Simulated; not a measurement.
# N2H11B2, r2SCAN: a self-consistent calculation at fixed positions

Program: an electronic-structure code (development build), plane waves with its own PAW datasets. The cell is a crystal's, with a point defect. It was generated, and needn't be a real material.

## Input

Lengths are in Å, energies in eV and positions fractional. Keys for the starting density, mixing and convergence are left out.

```yaml
crystal:
  lattice:
    - [5.679511, -0.112609, 0.077005]
    - [-0.102006, 4.964619, -0.007953]
    - [0.071167, -0.008114, 4.918165]
  atoms:
    - { symbol: "N", position: [0.989338, 0.243948, 0.334729] }
    - { symbol: "N", position: [0.504645, 0.74134, 0.80487] }
    - { symbol: H, position: [0.022722, 0.432033, 0.334105] }
    - { symbol: H, position: [0.491876, 0.548889, 0.838397] }
    - { symbol: H, position: [0.133623, 0.167152, 0.399711] }
    - { symbol: H, position: [0.363583, 0.846083, 0.880662] }
    - { symbol: H, position: [0.856236, 0.149979, 0.390379] }
    - { symbol: H, position: [0.630871, 0.869086, 0.89166] }
    - { symbol: B, position: [0.988483, 0.177277, 0.010021] }
    - { symbol: B, position: [0.503481, 0.819453, 0.491624] }
    - { symbol: H, position: [0.486098, 0.051039, 0.430081] }
    - { symbol: H, position: [0.192831, 0.252579, 0.894271] }
    - { symbol: H, position: [0.30345, 0.738138, 0.398649] }
    - { symbol: H, position: [0.800567, 0.253304, 0.889696] }
    - { symbol: H, position: [0.702251, 0.729657, 0.405912] }
kpoints:
  mp_grid: { grid: [3, 4, 4], shift: [0.0, 0.0, 0.5] }
magnetization:
  spin_polarized: false
scf:
  occupations: { method: fermi_dirac }
  lower_state_search: "off"
hamiltonian:
  pseudopotentials: { kind: paw }
  xc: r2scan
basis:
  ecutwfc: 500
```

## Result

- Free energy: -1258.4533 eV per cell, -83.8969 eV per atom (its zero depends on the PAW datasets)
- Energy extrapolated to zero smearing: -1258.4096 eV per cell
- Valence electrons: 27
- k-points at the start of the run: 24
- Spin: not polarised

Electrons near each atom are the smooth valence density's integral over a sphere (radii in Å: N 1.02, H 0.66, B 1.15). The spheres may overlap, only waves up to 11 Å⁻¹ are summed, and the values aren't ionic charges.

| Atom | Electrons |
|---|---|
| N 1 | 5.80 |
| N 2 | 5.63 |
| H 3 | 1.09 |
| H 4 | 1.03 |
| H 5 | 1.02 |
| H 6 | 0.93 |
| H 7 | 1.17 |
| H 8 | 0.91 |
| B 9 | 3.02 |
| B 10 | 3.55 |
| H 11 | 0.80 |
| H 12 | 0.72 |
| H 13 | 0.75 |
| H 14 | 0.72 |
| H 15 | 0.74 |

Long-wave Fourier components of the smooth valence density, as its integral over the cell times exp(-iG·r), in electrons:

| h k l | d, Å | Re | Im |
|---|---|---|---|
| 1 0 0 | 5.674 | -0.92 | 0.48 |
| 0 1 0 | 4.962 | 2.87 | -0.26 |
| 0 0 1 | 4.917 | -1.66 | -0.15 |
| 1 -1 0 | 3.812 | -0.63 | 14.1 |
| 1 0 1 | 3.768 | 0.07 | -8.04 |
| 1 0 -1 | 3.666 | -0.15 | 8.02 |
| 1 1 0 | 3.663 | -0.17 | -13.4 |
| 0 1 -1 | 3.497 | 6.00 | 0.32 |
| 0 1 1 | 3.488 | -7.32 | -0.77 |
| 1 -1 1 | 3.043 | 1.48 | 0.37 |
| 1 -1 -1 | 2.983 | 1.76 | -1.25 |
| 1 1 1 | 2.960 | 1.87 | 0.98 |
| 1 1 -1 | 2.915 | 1.38 | 0.22 |
| 2 0 0 | 2.837 | 8.28 | 0.37 |

This state isn't known to be the ground state.
